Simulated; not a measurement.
# VRh2Sn, PBE: a self-consistent calculation at fixed positions

Program: an electronic-structure code (development build), plane waves with its own PAW datasets. The cell matches entry 1522973 of the Crystallography Open Database, at 1.030 times its volume per atom.

## Input

Lengths are in Å, energies in eV and positions fractional. Keys for the starting density, mixing and convergence are left out.

```yaml
crystal:
  lattice:
    - [0.0, 3.126738, 3.126738]
    - [3.126738, 0.0, 3.126738]
    - [3.126738, 3.126738, 0.0]
  atoms:
    - { symbol: V, position: [0.5, 0.5, 0.5] }
    - { symbol: Rh, position: [0.25, 0.25, 0.25] }
    - { symbol: Rh, position: [0.75, 0.75, 0.75] }
    - { symbol: Sn, position: [0.0, 0.0, 0.0] }
kpoints:
  mp_grid: { grid: [5, 5, 5], shift: [0.0, 0.0, 0.0] }
magnetization:
  spin_polarized: false
scf:
  occupations: { method: fermi_dirac, width: 0.0199 }
  lower_state_search: "off"
hamiltonian:
  pseudopotentials: { kind: paw }
  xc: pbe
basis:
  ecutwfc: 420
```

## Result

- Free energy: -21743.3585 eV per cell, -5435.8396 eV per atom (its zero depends on the PAW datasets)
- Energy extrapolated to zero smearing: -21743.3489 eV per cell
- Valence electrons: 61
- k-points at the start of the run: 10
- Spin: not polarised

Electrons near each atom are the smooth valence density's integral over a sphere (radii in Å: V 1.40, Rh 1.40, Sn 1.40). The spheres may overlap, only waves up to 11 Å⁻¹ are summed, and the values aren't ionic charges.

| Atom | Electrons |
|---|---|
| V 1 | 12.15 |
| Rh 2 | 16.42 |
| Rh 3 | 16.42 |
| Sn 4 | 12.55 |

Long-wave Fourier components of the smooth valence density, as the integral over the cell of the density times exp(-iG·r), in electrons:

| h k l | d, Å | Re | Im |
|---|---|---|---|
| 0 1 1 | 3.127 | -5.24 | 0.00 |
| 1 0 1 | 3.127 | -5.24 | 0.00 |
| 1 1 0 | 3.127 | -5.24 | 0.00 |
| 0 1 -1 | 2.211 | 27.6 | 0.00 |
| 1 0 -1 | 2.211 | 27.6 | 0.00 |
| 1 1 2 | 2.211 | 27.6 | 0.00 |
| 1 2 1 | 2.211 | 27.6 | 0.00 |
| 1 -1 0 | 2.211 | 27.6 | 0.00 |
| 2 1 1 | 2.211 | 27.6 | 0.00 |
| 0 1 2 | 1.885 | -0.46 | 0.00 |
| 0 2 1 | 1.885 | -0.46 | 0.00 |
| 1 0 2 | 1.885 | -0.46 | 0.00 |
| 1 1 -1 | 1.885 | -0.46 | 0.00 |
| 1 2 0 | 1.885 | -0.46 | 0.00 |

This state isn't known to be the ground state.
